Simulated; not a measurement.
# Li2K2Se, PBE: a self-consistent calculation at fixed positions

Program: an electronic-structure code (development build), plane waves with its own PAW datasets. The cell is a crystal's, with a point defect. It was generated, and needn't be a real material.

## Input

Lengths are in Å, energies in eV and positions fractional. Keys for the starting density, mixing and convergence are left out.

```yaml
crystal:
  lattice:
    - [4.555477, 0.122544, 0.042589]
    - [0.122544, 4.568708, 0.036247]
    - [0.068273, 0.058106, 7.503151]
  atoms:
    - { symbol: Li, position: [0.756932, 0.244946, 0.999651] }
    - { symbol: Li, position: [0.245869, 0.74156, 0.011082] }
    - { symbol: K, position: [0.246356, 0.24239, 0.655093] }
    - { symbol: K, position: [0.745538, 0.759036, 0.3482] }
    - { symbol: Se, position: [0.733015, 0.737508, 0.78901] }
kpoints:
  mp_grid: { grid: [4, 4, 3], shift: [0.5, 0.0, 0.5] }
magnetization:
  spin_polarized: false
scf:
  occupations: { method: fermi_dirac }
hamiltonian:
  pseudopotentials: { kind: paw }
  xc: pbe
basis:
  ecutwfc: 420
```

## Result

- Free energy: -8956.8985 eV per cell, -1791.3797 eV per atom (its zero depends on the PAW datasets)
- Energy extrapolated to zero smearing: -8956.8842 eV per cell
- Valence electrons: 40
- k-points at the start of the run: 24
- Spin: not polarised

Electrons near each atom are the smooth valence density's integral over a sphere (radii in Å: Li 1.40, K 1.40, Se 1.40). The spheres may overlap, only waves up to 11 Å⁻¹ are summed, and the values aren't ionic charges.

| Atom | Electrons |
|---|---|
| Li 1 | 2.47 |
| Li 2 | 2.45 |
| K 3 | 7.84 |
| K 4 | 7.83 |
| Se 5 | 14.98 |

Long-wave Fourier components of the smooth valence density, as its integral over the cell times exp(-iG·r), in electrons:

| h k l | d, Å | Re | Im |
|---|---|---|---|
| 0 0 1 | 7.502 | 0.01 | 14.4 |
| 0 1 0 | 4.563 | -0.41 | 13.3 |
| 1 0 0 | 4.550 | -1.31 | 13.3 |
| 0 1 1 | 3.925 | -2.88 | 1.90 |
| 1 0 1 | 3.921 | -2.64 | 1.84 |
| 0 1 -1 | 3.873 | 1.60 | 3.89 |
| 1 0 -1 | 3.860 | 2.31 | 3.96 |
| 0 0 2 | 3.751 | -11.3 | 5.57 |
| 1 1 0 | 3.312 | -18.7 | -2.27 |
| 1 -1 0 | 3.139 | 18.1 | 0.82 |
| 1 1 1 | 3.057 | 9.25 | -10.9 |
| 1 1 -1 | 3.003 | 4.40 | 10.3 |
| 1 0 2 | 2.920 | -13.4 | -9.90 |
| 0 1 2 | 2.919 | -13.5 | -9.51 |

This state isn't known to be the ground state.
